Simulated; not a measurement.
# IrPrRh3, a composed functional: a self-consistent calculation at fixed positions

Program: an electronic-structure code (development build), plane waves with its own PAW datasets. The cell is a known structure type with other elements put in, at an estimated volume. It was generated, and needn't be a real material.

## Input

Lengths are in Å, energies in eV and positions fractional. Keys for the starting density, mixing and convergence are left out.

```yaml
crystal:
  lattice:
    - [4.308152, 0.0, 0.0]
    - [0.0, 4.308152, 0.0]
    - [0.0, 0.0, 4.308152]
  atoms:
    - { symbol: Ir, position: [0.5, 0.5, 0.5] }
    - { symbol: Pr, position: [0.0, 0.0, 0.0] }
    - { symbol: Rh, position: [0.0, 0.5, 0.5] }
    - { symbol: Rh, position: [0.5, 0.0, 0.5] }
    - { symbol: Rh, position: [0.5, 0.5, 0.0] }
kpoints:
  mp_grid: { grid: [3, 3, 3], shift: [0, 0, 0] }
magnetization:
  spin_polarized: false
scf:
  occupations: { method: gaussian, width: 0.2013 }
hamiltonian:
  pseudopotentials: { kind: paw }
  xc:
    exchange: pbe
    correlation: pbe
    exx: { coeff: 0.442, omega: 0.318 }
basis:
  ecutwfc: 420
```

## Result

The hybrid ran on the mesh above. Its free energy and density were then corrected to a 4×4×4 mesh, by adding the change that a PBE run showed between the two meshes.

- Free energy: -38089.9098 eV per cell, -7617.9820 eV per atom (its zero depends on the PAW datasets)
- Valence electrons: 81
- Spin: not polarised

Electrons near each atom are the smooth valence density's integral over a sphere (radii in Å: Ir 1.40, Pr 1.40, Rh 1.40). The spheres may overlap, only waves up to 11 Å⁻¹ are summed, and the values aren't ionic charges.

| Atom | Electrons |
|---|---|
| Ir 1 | 18.17 |
| Pr 2 | 10.39 |
| Rh 3 | 17.29 |
| Rh 4 | 17.29 |
| Rh 5 | 17.29 |

Long-wave Fourier components of the smooth valence density, as its integral over the cell times exp(-iG·r), in electrons:

| h k l | d, Å | Re | Im |
|---|---|---|---|
| 0 0 1 | 4.308 | -18.1 | 0.00 |
| 0 1 0 | 4.308 | -18.1 | 0.00 |
| 1 0 0 | 4.308 | -18.2 | 0.00 |
| 0 1 1 | 3.046 | 4.73 | 0.00 |
| 0 1 -1 | 3.046 | 4.73 | 0.00 |
| 1 0 1 | 3.046 | 4.74 | 0.00 |
| 1 0 -1 | 3.046 | 4.74 | 0.00 |
| 1 1 0 | 3.046 | 4.74 | 0.00 |
| 1 -1 0 | 3.046 | 4.74 | 0.00 |
| 1 1 1 | 2.487 | 23.0 | 0.00 |
| 1 1 -1 | 2.487 | 23.0 | 0.00 |
| 1 -1 1 | 2.487 | 23.0 | 0.00 |
| 1 -1 -1 | 2.487 | 23.0 | 0.00 |
| 0 0 2 | 2.154 | 31.8 | 0.00 |

This state isn't known to be the ground state.
